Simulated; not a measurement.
# Ni2Mo2Sr6, r2SCAN: a self-consistent calculation at fixed positions

Program: an electronic-structure code (development build), plane waves with its own PAW datasets. The cell is a known structure type with other elements put in, at an estimated volume. It was generated, and needn't be a real material.

## Input

Lengths are in Å, energies in eV and positions fractional. Keys for the starting density, mixing and convergence are left out.

```yaml
crystal:
  lattice:
    - [3.743869, 0.0, 0.0]
    - [1.871934, -6.212222, 0.0]
    - [0.0, 0.0, -9.13759]
  atoms:
    - { symbol: Ni, position: [0.0, 0.0, 0.0] }
    - { symbol: Ni, position: [0.0, 0.0, 0.5] }
    - { symbol: Mo, position: [0.254, 0.492, 0.75] }
    - { symbol: Mo, position: [0.746, 0.508, 0.25] }
    - { symbol: Sr, position: [0.9276, 0.1448, 0.75] }
    - { symbol: Sr, position: [0.0724, 0.8552, 0.25] }
    - { symbol: Sr, position: [0.6273, 0.7454, 0.9424] }
    - { symbol: Sr, position: [0.3727, 0.2546, 0.4424] }
    - { symbol: Sr, position: [0.3727, 0.2546, 0.0576] }
    - { symbol: Sr, position: [0.6273, 0.7454, 0.5576] }
kpoints:
  mp_grid: { grid: [5, 3, 2], shift: [0.0, 0.5, 0.0] }
magnetization:
  spin_polarized: false
scf:
  occupations: { method: fermi_dirac }
  lower_state_search: "off"
hamiltonian:
  pseudopotentials: { kind: paw }
  xc: r2scan
basis:
  ecutwfc: 500
```

## Result

- Free energy: -42939.6510 eV per cell, -4293.9651 eV per atom (its zero depends on the PAW datasets)
- Energy extrapolated to zero smearing: -42939.4396 eV per cell
- Valence electrons: 124
- k-points at the start of the run: 16
- Spin: not polarised

Electrons near each atom are the smooth valence density's integral over a sphere (radii in Å: Ni 1.38, Mo 1.40, Sr 1.40). The spheres may overlap, only waves up to 11 Å⁻¹ are summed, and the values aren't ionic charges.

| Atom | Electrons |
|---|---|
| Ni 1 | 18.14 |
| Ni 2 | 18.14 |
| Mo 3 | 12.69 |
| Mo 4 | 12.69 |
| Sr 5 | 8.53 |
| Sr 6 | 8.53 |
| Sr 7 | 8.45 |
| Sr 8 | 8.45 |
| Sr 9 | 8.45 |
| Sr 10 | 8.45 |

Long-wave Fourier components of the smooth valence density, as its integral over the cell times exp(-iG·r), in electrons:

| h k l | d, Å | Re | Im |
|---|---|---|---|
| 0 1 0 | 6.212 | 18.3 | 0.00 |
| 0 1 1 | 5.137 | 2.38 | 0.00 |
| 0 1 -1 | 5.137 | -2.38 | 0.00 |
| 0 0 2 | 4.569 | 17.3 | 0.00 |
| 0 1 2 | 3.681 | 41.1 | 0.00 |
| 0 1 -2 | 3.681 | 41.1 | 0.00 |
| 1 0 0 | 3.585 | 23.8 | 0.00 |
| 1 1 0 | 3.585 | 23.8 | 0.00 |
| 1 0 1 | 3.337 | 7.37 | 0.00 |
| 1 0 -1 | 3.337 | -7.37 | 0.00 |
| 1 1 1 | 3.337 | -7.37 | 0.00 |
| 1 1 -1 | 3.337 | 7.37 | 0.00 |
| 0 2 0 | 3.106 | 22.0 | 0.00 |
| 0 2 1 | 2.941 | 7.62 | 0.00 |

This state isn't known to be the ground state.
